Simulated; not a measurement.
# Zr2Zn4, PBE: a self-consistent calculation at fixed positions

Program: an electronic-structure code (development build), plane waves with its own PAW datasets. The cell is a known structure type with other elements put in, at an estimated volume. It was generated, and needn't be a real material.

## Input

Lengths are in Å, energies in eV and positions fractional. Keys for the starting density, mixing and convergence are left out.

```yaml
crystal:
  lattice:
    - [0.0, 3.539629, 3.539629]
    - [3.539629, 0.0, 3.539629]
    - [3.539629, 3.539629, 0.0]
  atoms:
    - { symbol: Zr, position: [0.0, 0.0, 0.0] }
    - { symbol: Zr, position: [0.25, 0.25, 0.25] }
    - { symbol: Zn, position: [0.625, 0.625, 0.625] }
    - { symbol: Zn, position: [0.125, 0.625, 0.625] }
    - { symbol: Zn, position: [0.625, 0.625, 0.125] }
    - { symbol: Zn, position: [0.625, 0.125, 0.625] }
kpoints:
  mp_grid: { grid: [5, 5, 5], shift: [0.0, 0.0, 0.0] }
magnetization:
  spin_polarized: false
scf:
  occupations: { method: fermi_dirac }
  lower_state_search: "off"
hamiltonian:
  pseudopotentials: { kind: paw }
  xc: pbe
basis:
  ecutwfc: 420
```

## Result

- Free energy: -21645.0046 eV per cell, -3607.5008 eV per atom (its zero depends on the PAW datasets)
- Energy extrapolated to zero smearing: -21644.9014 eV per cell
- Valence electrons: 72
- k-points at the start of the run: 10
- Spin: not polarised

Electrons near each atom are the smooth valence density's integral over a sphere (radii in Å: Zr 1.40, Zn 1.40). The spheres may overlap, only waves up to 11 Å⁻¹ are summed, and the values aren't ionic charges.

| Atom | Electrons |
|---|---|
| Zr 1 | 10.06 |
| Zr 2 | 10.06 |
| Zn 3 | 11.81 |
| Zn 4 | 11.81 |
| Zn 5 | 11.81 |
| Zn 6 | 11.81 |

Long-wave Fourier components of the smooth valence density, as its integral over the cell times exp(-iG·r), in electrons:

| h k l | d, Å | Re | Im |
|---|---|---|---|
| 0 1 0 | 4.087 | -5.80 | 5.80 |
| 1 0 0 | 4.087 | -5.80 | 5.80 |
| 1 1 1 | 4.087 | -5.80 | -5.80 |
| 0 0 1 | 4.087 | -5.80 | 5.80 |
| 1 -1 0 | 2.503 | 9.21 | 0.00 |
| 0 1 -1 | 2.503 | 9.21 | 0.00 |
| 1 0 -1 | 2.503 | 9.21 | 0.00 |
| 1 2 1 | 2.503 | 9.21 | 0.00 |
| 2 1 1 | 2.503 | 9.21 | 0.00 |
| 1 1 2 | 2.503 | 9.21 | 0.00 |
| 0 2 1 | 2.135 | 13.0 | 13.0 |
| 2 0 1 | 2.135 | 13.0 | 13.0 |
| 1 1 -1 | 2.135 | 13.0 | -13.0 |
| 1 2 0 | 2.135 | 13.0 | 13.0 |

This state isn't known to be the ground state.
